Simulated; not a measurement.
# RbF3V, PBE: a self-consistent calculation at fixed positions

Program: an electronic-structure code (development build), plane waves with its own PAW datasets. The cell is strained, with displaced atoms. It was generated, and needn't be a real material.

## Input

Lengths are in Å, energies in eV and positions fractional. Keys for the starting density, mixing and convergence are left out.

```yaml
crystal:
  lattice:
    - [4.212657, -0.022444, 0.012659]
    - [-0.022444, 4.082986, -0.056954]
    - [0.012659, -0.056954, 4.146227]
  atoms:
    - { symbol: Rb, position: [0.946926, 0.990729, 0.005575] }
    - { symbol: F, position: [0.527586, 0.467929, 0.954848] }
    - { symbol: F, position: [0.956153, 0.482848, 0.542161] }
    - { symbol: F, position: [0.513589, 0.991479, 0.484931] }
    - { symbol: V, position: [0.501669, 0.459976, 0.509366] }
kpoints:
  mp_grid: { grid: [4, 5, 4], shift: [0.0, 0.0, 0.5] }
magnetization:
  spin_polarized: true
scf:
  occupations: { method: fermi_dirac }
hamiltonian:
  pseudopotentials: { kind: paw }
  xc: pbe
basis:
  ecutwfc: 420
```

## Result

- Free energy: -8608.7443 eV per cell, -1721.7489 eV per atom (its zero depends on the PAW datasets)
- Energy extrapolated to zero smearing: -8608.7427 eV per cell
- Valence electrons: 43
- k-points at the start of the run: 40
- Spin: collinear
- Total spin moment of the cell: about 3.0 μB

Electrons near each atom are the smooth valence density's integral over a sphere (radii in Å: Rb 1.40, F 0.96, V 1.40). The spheres may overlap, only waves up to 11 Å⁻¹ are summed, and the values aren't ionic charges. The spin moments are the program's own, from other spheres that don't overlap.

| Atom | Electrons | Spin moment, μB |
|---|---|---|
| Rb 1 | 7.51 | 0.01 |
| F 2 | 6.78 | 0.04 |
| F 3 | 6.75 | 0.03 |
| F 4 | 6.76 | 0.04 |
| V 5 | 12.75 | 1.98 |

Long-wave Fourier components of the smooth valence density, as its integral over the cell times exp(-iG·r), in electrons:

| h k l | d, Å | Re | Im |
|---|---|---|---|
| 1 0 0 | 4.212 | -10.9 | 5.35 |
| 0 0 1 | 4.145 | -10.4 | 3.18 |
| 0 1 0 | 4.082 | -9.97 | -3.72 |
| 1 0 1 | 2.963 | 6.81 | 0.00 |
| 0 1 -1 | 2.949 | 6.16 | 5.61 |
| 1 -1 0 | 2.947 | 6.24 | -3.22 |
| 1 0 -1 | 2.946 | 7.89 | 0.49 |
| 1 1 0 | 2.916 | 6.70 | 1.80 |
| 0 1 1 | 2.869 | 7.18 | -2.50 |
| 1 -1 1 | 2.430 | 10.5 | 1.89 |
| 1 1 -1 | 2.403 | 9.00 | 0.16 |
| 1 -1 -1 | 2.375 | 8.44 | 0.29 |
| 1 1 1 | 2.367 | 9.59 | 2.02 |
| 2 0 0 | 2.106 | 19.6 | 1.28 |

This state isn't known to be the ground state.
